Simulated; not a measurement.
# Si3O6, a composed functional: a self-consistent calculation at fixed positions

Program: an electronic-structure code (development build), plane waves with its own PAW datasets. The cell matches entry 9012600 of the Crystallography Open Database, at 1.023 times its volume per atom.

## Input

Lengths are in Å, energies in eV and positions fractional. Keys for the starting density, mixing and convergence are left out.

```yaml
crystal:
  lattice:
    - [4.95160701, 0.0, 0.0]
    - [-2.4758035, 4.28821863, 0.0]
    - [0.0, 0.0, 5.4473723]
  atoms:
    - { symbol: Si, position: [0.4699, 0.0, 0.33333] }
    - { symbol: Si, position: [0.0, 0.4699, 0.66666] }
    - { symbol: Si, position: [0.5301, 0.5301, 0.0] }
    - { symbol: O, position: [0.413, 0.2668, 0.214] }
    - { symbol: O, position: [0.7332, 0.1462, 0.54733] }
    - { symbol: O, position: [0.8538, 0.587, 0.88067] }
    - { symbol: O, position: [0.2668, 0.413, 0.786] }
    - { symbol: O, position: [0.1462, 0.7332, 0.45267] }
    - { symbol: O, position: [0.587, 0.8538, 0.11933] }
kpoints:
  mp_grid: { grid: [4, 4, 4], shift: [0.0, 0.0, 0.0] }
magnetization:
  spin_polarized: false
scf:
  occupations: { method: fermi_dirac }
  lower_state_search: "off"
hamiltonian:
  pseudopotentials: { kind: paw }
  xc: { exchange: r2scan, correlation: pbe }
basis:
  ecutwfc: 500
```

## Result

- Free energy: -5340.8477 eV per cell, -593.4275 eV per atom (its zero depends on the PAW datasets)
- Energy extrapolated to zero smearing: -5340.8477 eV per cell
- Valence electrons: 48
- k-points at the start of the run: 13
- Spin: not polarised

Electrons near each atom are the smooth valence density's integral over a sphere (radii in Å: Si 1.40, O 0.95). The spheres may overlap, only waves up to 11 Å⁻¹ are summed, and the values aren't ionic charges.

| Atom | Electrons |
|---|---|
| Si 1 | 7.22 |
| Si 2 | 7.22 |
| Si 3 | 7.22 |
| O 4 | 6.03 |
| O 5 | 6.03 |
| O 6 | 6.03 |
| O 7 | 6.03 |
| O 8 | 6.03 |
| O 9 | 6.03 |

Long-wave Fourier components of the smooth valence density, as its integral over the cell times exp(-iG·r), in electrons:

| h k l | d, Å | Re | Im |
|---|---|---|---|
| 1 0 0 | 4.288 | -5.44 | 0.00 |
| 1 -1 0 | 4.288 | -5.44 | 0.00 |
| 0 1 0 | 4.288 | -5.44 | 0.00 |
| 1 0 1 | 3.369 | -6.79 | 11.8 |
| 1 0 -1 | 3.369 | -4.00 | -6.94 |
| 1 -1 1 | 3.369 | 8.01 | 0.00 |
| 1 -1 -1 | 3.369 | 13.6 | 0.00 |
| 0 1 1 | 3.369 | -4.00 | -6.94 |
| 0 1 -1 | 3.369 | -6.79 | 11.8 |
| 2 -1 0 | 2.476 | -5.29 | -9.43 |
| 1 1 0 | 2.476 | -5.29 | 9.43 |
| 1 -2 0 | 2.476 | -5.29 | 9.43 |
| 0 1 2 | 2.299 | 0.94 | -1.62 |
| 0 1 -2 | 2.299 | 7.87 | 13.6 |

This state isn't known to be the ground state.
